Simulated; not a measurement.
# RbF3V, PBE0: a self-consistent calculation at fixed positions

Program: an electronic-structure code (development build), plane waves with its own PAW datasets. The cell is strained, with displaced atoms. It was generated, and needn't be a real material.

## Input

Lengths are in Å, energies in eV and positions fractional. Keys for the starting density, mixing and convergence are left out.

```yaml
crystal:
  lattice:
    - [4.051884, 0.001152, -0.053849]
    - [0.001152, 4.177206, -0.031083]
    - [-0.053849, -0.031083, 4.095433]
  atoms:
    - { symbol: Rb, position: [0.009942, 0.996684, 0.970257], spin: 0.0 }
    - { symbol: F, position: [0.533254, 0.48135, 0.033308], spin: 0.0 }
    - { symbol: F, position: [0.015481, 0.504232, 0.564858], spin: 0.0 }
    - { symbol: F, position: [0.501382, 0.018724, 0.519781], spin: 0.0 }
    - { symbol: V, position: [0.484413, 0.473044, 0.499883], spin: 2.0 }
kpoints:
  mp_grid: { grid: [5, 4, 5], shift: [0, 0, 0] }
magnetization:
  spin_polarized: true
scf:
  occupations: { method: fermi_dirac }
hamiltonian:
  pseudopotentials: { kind: paw }
  xc: pbe0
basis:
  ecutwfc: 420
```

## Result

- Free energy: -8611.8550 eV per cell, -1722.3710 eV per atom (its zero depends on the PAW datasets)
- Energy extrapolated to zero smearing: -8611.8550 eV per cell
- Valence electrons: 43
- k-points at the start of the run: 51
- Spin: collinear
- Total spin moment of the cell: about 3.0 μB

Electrons near each atom are the smooth valence density's integral over a sphere (radii in Å: Rb 1.40, F 0.96, V 1.40). The spheres may overlap, only waves up to 11 Å⁻¹ are summed, and the values aren't ionic charges. The spin moments are the program's own, from other spheres that don't overlap.

| Atom | Electrons | Spin moment, μB |
|---|---|---|
| Rb 1 | 7.52 | 0.00 |
| F 2 | 6.80 | 0.03 |
| F 3 | 6.81 | 0.03 |
| F 4 | 6.80 | 0.03 |
| V 5 | 12.64 | 2.10 |

Long-wave Fourier components of the smooth valence density, as its integral over the cell times exp(-iG·r), in electrons:

| h k l | d, Å | Re | Im |
|---|---|---|---|
| 0 1 0 | 4.177 | -10.3 | -2.88 |
| 0 0 1 | 4.094 | -10.1 | 3.01 |
| 1 0 0 | 4.051 | -10.3 | -0.59 |
| 0 1 -1 | 2.946 | 6.62 | 0.97 |
| 1 0 -1 | 2.918 | 6.89 | -1.23 |
| 1 1 0 | 2.908 | 6.54 | 2.89 |
| 1 -1 0 | 2.908 | 6.51 | -2.89 |
| 0 1 1 | 2.902 | 6.23 | 1.75 |
| 1 0 1 | 2.842 | 7.61 | 5.38 |
| 1 1 -1 | 2.405 | 10.1 | -0.66 |
| 1 -1 -1 | 2.380 | 9.55 | 1.89 |
| 1 -1 1 | 2.361 | 8.79 | -3.89 |
| 1 1 1 | 2.339 | 9.12 | -6.41 |
| 0 2 0 | 2.088 | 20.3 | 1.88 |

This state isn't known to be the ground state. A hybrid can settle in a wrong state on a partly filled d or f shell, so these values are doubtful.
